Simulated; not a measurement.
# Hf2Te2Ge2, PBE: a self-consistent calculation at fixed positions

Program: an electronic-structure code (development build), plane waves with its own PAW datasets. The cell is strained, with displaced atoms. It was generated, and needn't be a real material.

## Input

Lengths are in Å, energies in eV and positions fractional. Keys for the starting density, mixing and convergence are left out.

```yaml
crystal:
  lattice:
    - [3.757009, -0.004929, -0.014889]
    - [-0.004929, 3.753139, 0.004191]
    - [-0.032703, 0.009206, 8.250624]
  atoms:
    - { symbol: Hf, position: [0.979009, 0.469068, 0.239322] }
    - { symbol: Hf, position: [0.520212, 0.024071, 0.749317] }
    - { symbol: Te, position: [0.051757, 0.458257, 0.606873] }
    - { symbol: Te, position: [0.452307, 0.097145, 0.364197] }
    - { symbol: Ge, position: [0.953072, 0.982436, 0.973882] }
    - { symbol: Ge, position: [0.477693, 0.574573, 0.988554] }
kpoints:
  mp_grid: { grid: [5, 5, 2], shift: [0.0, 0.5, 0.0] }
magnetization:
  spin_polarized: false
scf:
  occupations: { method: fermi_dirac }
  lower_state_search: "off"
hamiltonian:
  pseudopotentials: { kind: paw }
  xc: pbe
basis:
  ecutwfc: 420
```

## Result

- Free energy: -53993.3057 eV per cell, -8998.8843 eV per atom (its zero depends on the PAW datasets)
- Energy extrapolated to zero smearing: -53993.2789 eV per cell
- Valence electrons: 112
- k-points at the start of the run: 26
- Spin: not polarised

Electrons near each atom are the smooth valence density's integral over a sphere (radii in Å: Hf 1.40, Te 1.40, Ge 1.40). The spheres may overlap, only waves up to 11 Å⁻¹ are summed, and the values aren't ionic charges.

| Atom | Electrons |
|---|---|
| Hf 1 | 24.26 |
| Hf 2 | 24.27 |
| Te 3 | 14.39 |
| Te 4 | 14.52 |
| Ge 5 | 13.42 |
| Ge 6 | 13.36 |

Long-wave Fourier components of the smooth valence density, as its integral over the cell times exp(-iG·r), in electrons:

| h k l | d, Å | Re | Im |
|---|---|---|---|
| 0 0 1 | 8.250 | 6.55 | 1.23 |
| 0 0 2 | 4.125 | -18.1 | 2.52 |
| 1 0 0 | 3.757 | -0.47 | -0.08 |
| 0 1 0 | 3.753 | -0.36 | -10.0 |
| 1 0 -1 | 3.429 | 0.24 | 29.2 |
| 0 1 1 | 3.419 | -2.29 | 37.0 |
| 0 1 -1 | 3.413 | 6.09 | -13.7 |
| 1 0 1 | 3.409 | -0.88 | -16.4 |
| 1 0 -2 | 2.789 | 3.08 | 13.8 |
| 0 1 2 | 2.779 | -1.23 | 30.2 |
| 0 1 -2 | 2.773 | -3.99 | -8.21 |
| 1 0 2 | 2.767 | 1.89 | -20.1 |
| 0 0 3 | 2.750 | 24.9 | 9.04 |
| 1 -1 0 | 2.659 | -27.7 | 5.49 |

This state isn't known to be the ground state.
